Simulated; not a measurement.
# InAg2Er, PBE: a self-consistent calculation at fixed positions

Program: an electronic-structure code (development build), plane waves with its own PAW datasets. The cell is a slab in vacuum. It was generated, and needn't be a real material.

## Input

Lengths are in Å, energies in eV and positions fractional. Keys for the starting density, mixing and convergence are left out.

```yaml
crystal:
  lattice:
    - [4.930416, 0.0, 0.0]
    - [2.456227, 4.238469, 0.0]
    - [0.0, 0.0, 12.658802]
  atoms:
    - { symbol: In, position: [0.784032, 0.663437, 0.197325] }
    - { symbol: Ag, position: [0.3992, 0.398849, 0.113513] }
    - { symbol: Ag, position: [0.694957, 0.712269, 0.001597] }
    - { symbol: Er, position: [0.050327, 0.074511, 0.030952] }
kpoints:
  mp_grid: { grid: [4, 4, 1], shift: [0.0, 0.5, 0.0] }
magnetization:
  spin_polarized: false
scf:
  occupations: { method: fermi_dirac }
  lower_state_search: "off"
hamiltonian:
  pseudopotentials: { kind: paw }
  xc: pbe
basis:
  ecutwfc: 420
```

## Result

- Free energy: -32863.5144 eV per cell, -8215.8786 eV per atom (its zero depends on the PAW datasets)
- Energy extrapolated to zero smearing: -32863.2030 eV per cell
- Valence electrons: 73
- k-points at the start of the run: 8
- Spin: not polarised

Electrons near each atom are the smooth valence density's integral over a sphere (radii in Å: In 1.40, Ag 1.40, Er 1.40). The spheres may overlap, only waves up to 11 Å⁻¹ are summed, and the values aren't ionic charges.

| Atom | Electrons |
|---|---|
| In 1 | 11.46 |
| Ag 2 | 18.08 |
| Ag 3 | 18.24 |
| Er 4 | 20.06 |

Long-wave Fourier components of the smooth valence density, as its integral over the cell times exp(-iG·r), in electrons:

| h k l | d, Å | Re | Im |
|---|---|---|---|
| 0 0 1 | 12.659 | 57.5 | -28.3 |
| 0 0 2 | 6.329 | 28.9 | -31.8 |
| 1 0 0 | 4.266 | 0.90 | 9.35 |
| 1 1 0 | 4.258 | -5.07 | -9.11 |
| 0 1 0 | 4.239 | -5.49 | 6.15 |
| 0 0 3 | 4.220 | 13.6 | -17.8 |
| 1 0 1 | 4.043 | 4.14 | 8.13 |
| 1 0 -1 | 4.043 | 0.31 | 2.29 |
| 1 1 1 | 4.036 | 3.80 | -6.96 |
| 1 1 -1 | 4.036 | -4.32 | -13.3 |
| 0 1 1 | 4.019 | 0.90 | 12.4 |
| 0 1 -1 | 4.019 | 0.24 | -6.55 |
| 1 0 2 | 3.537 | 1.59 | 5.12 |
| 1 0 -2 | 3.537 | 10.9 | -3.52 |

This state isn't known to be the ground state.
